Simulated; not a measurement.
# Ca2TiO3, a composed functional: a self-consistent calculation at fixed positions

Program: an electronic-structure code (development build), plane waves with its own PAW datasets. The cell is a known structure type with other elements put in, at an estimated volume. It was generated, and needn't be a real material.

## Input

Lengths are in Å, energies in eV and positions fractional. Keys for the starting density, mixing and convergence are left out.

```yaml
crystal:
  lattice:
    - [0.0, 0.0, 3.23438262]
    - [0.0, -3.75045448, 0.0]
    - [6.07327513, 1.87522724, -1.61719131]
  atoms:
    - { symbol: Ca, position: [0.65, 0.15, 0.3], spin: 0.0 }
    - { symbol: Ca, position: [0.35, 0.85, 0.7], spin: 0.0 }
    - { symbol: Ti, position: [0.0, 0.5, 0.0], spin: 1.0 }
    - { symbol: O, position: [0.84, 0.34, 0.68], spin: 0.0 }
    - { symbol: O, position: [0.16, 0.66, 0.32], spin: 0.0 }
    - { symbol: O, position: [0.0, 0.0, 0.0], spin: 0.0 }
kpoints:
  mp_grid: { grid: [4, 3, 2], shift: [0, 0, 0] }
magnetization:
  spin_polarized: true
scf:
  occupations: { method: fermi_dirac }
hamiltonian:
  pseudopotentials: { kind: paw }
  xc:
    exchange: pbe
    correlation: pbe
    exx: { coeff: 0.234, omega: 0.107 }
basis:
  ecutwfc: 420
```

## Result

The hybrid ran on the mesh above. Its free energy and density were then corrected to a 6×5×3 mesh, by adding the change that a PBE run showed between the two meshes.

- Free energy: -7845.0879 eV per cell, -1307.5147 eV per atom (its zero depends on the PAW datasets)
- Valence electrons: 50
- k-points at the start of the run: 14
- Spin: collinear
- Total spin moment of the cell: about 0.3 μB

Electrons near each atom are the smooth valence density's integral over a sphere (radii in Å: Ca 1.40, Ti 1.40, O 0.95). The spheres may overlap, only waves up to 11 Å⁻¹ are summed, and the values aren't ionic charges. The spin moments are the program's own, from other spheres that don't overlap.

| Atom | Electrons | Spin moment, μB |
|---|---|---|
| Ca 1 | 8.66 | 0.01 |
| Ca 2 | 8.66 | 0.01 |
| Ti 3 | 12.04 | 0.12 |
| O 4 | 5.76 | 0.00 |
| O 5 | 5.76 | 0.00 |
| O 6 | 5.88 | -0.02 |

Long-wave Fourier components of the smooth valence density, as its integral over the cell times exp(-iG·r), in electrons:

| h k l | d, Å | Re | Im |
|---|---|---|---|
| 0 0 1 | 6.073 | 6.06 | 0.00 |
| 0 1 0 | 3.583 | -1.11 | 0.00 |
| 0 1 -1 | 3.583 | -1.11 | 0.00 |
| 1 0 0 | 3.126 | 10.0 | 0.00 |
| 1 0 -1 | 3.126 | 10.0 | 0.00 |
| 0 0 2 | 3.037 | -3.10 | 0.00 |
| 0 1 1 | 2.751 | -3.93 | 0.00 |
| 0 1 -2 | 2.751 | -3.93 | 0.00 |
| 1 0 1 | 2.527 | 11.3 | 0.00 |
| 1 0 -2 | 2.527 | 11.3 | 0.00 |
| 1 1 -1 | 2.449 | -19.2 | 0.00 |
| 1 -1 0 | 2.449 | -19.2 | 0.00 |
| 1 1 0 | 2.272 | 3.87 | 0.00 |
| 1 1 -2 | 2.272 | 3.86 | 0.00 |

This state isn't known to be the ground state.
